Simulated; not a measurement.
# Y2Pt4, PBEsol with spin-orbit coupling: a self-consistent calculation at fixed positions

Program: an electronic-structure code (development build), plane waves with its own PAW datasets. The cell matches entry 1523663 of the Crystallography Open Database, at 0.996 times its volume per atom.

## Input

Lengths are in Å, energies in eV and positions fractional. Keys for the starting density, mixing and convergence are left out.

```yaml
crystal:
  lattice:
    - [0.0, 3.78236582, 3.78236582]
    - [3.78236582, 0.0, 3.78236582]
    - [3.78236582, 3.78236582, 0.0]
  atoms:
    - { symbol: "Y", position: [0.0, 0.0, 0.0] }
    - { symbol: "Y", position: [0.25, 0.25, 0.25] }
    - { symbol: Pt, position: [0.625, 0.625, 0.625] }
    - { symbol: Pt, position: [0.125, 0.625, 0.625] }
    - { symbol: Pt, position: [0.625, 0.625, 0.125] }
    - { symbol: Pt, position: [0.625, 0.125, 0.625] }
kpoints:
  mp_grid: { grid: [4, 4, 4], shift: [0.0, 0.0, 0.0] }
magnetization:
  noncollinear: true
  spin_orbit: true
scf:
  occupations: { method: gaussian, width: 0.0741 }
hamiltonian:
  pseudopotentials: { kind: paw_fr }
  xc: pbesol
basis:
  ecutwfc: 420
```

## Result

- Free energy: -57269.3003 eV per cell, -9544.8834 eV per atom (its zero depends on the PAW datasets)
- Energy extrapolated to zero smearing: -57269.2964 eV per cell
- Valence electrons: 94
- k-points at the start of the run: 8
- Spin: spinor wavefunctions, with every site's spin moment under 0.01 μB

Electrons near each atom are the smooth valence density's integral over a sphere (radii in Å: Y 1.40, Pt 1.40). The spheres may overlap, only waves up to 11 Å⁻¹ are summed, and the values aren't ionic charges.

| Atom | Electrons |
|---|---|
| Y 1 | 8.93 |
| Y 2 | 8.93 |
| Pt 3 | 17.19 |
| Pt 4 | 17.19 |
| Pt 5 | 17.19 |
| Pt 6 | 17.19 |

Long-wave Fourier components of the smooth valence density, as its integral over the cell times exp(-iG·r), in electrons:

| h k l | d, Å | Re | Im |
|---|---|---|---|
| 0 0 1 | 4.367 | -12.5 | 12.5 |
| 0 1 0 | 4.367 | -12.5 | 12.5 |
| 1 0 0 | 4.367 | -12.5 | 12.5 |
| 1 1 1 | 4.367 | -12.5 | -12.5 |
| 0 1 -1 | 2.675 | 8.93 | 0.00 |
| 1 0 -1 | 2.675 | 8.93 | 0.00 |
| 1 1 2 | 2.675 | 8.93 | 0.00 |
| 1 -1 0 | 2.675 | 8.93 | 0.00 |
| 1 2 1 | 2.675 | 8.93 | 0.00 |
| 2 1 1 | 2.675 | 8.93 | 0.00 |
| 0 1 2 | 2.281 | 14.7 | 14.7 |
| 0 2 1 | 2.281 | 14.7 | 14.7 |
| 1 0 2 | 2.281 | 14.7 | 14.7 |
| 1 1 -1 | 2.281 | 14.7 | -14.7 |

This state isn't known to be the ground state.
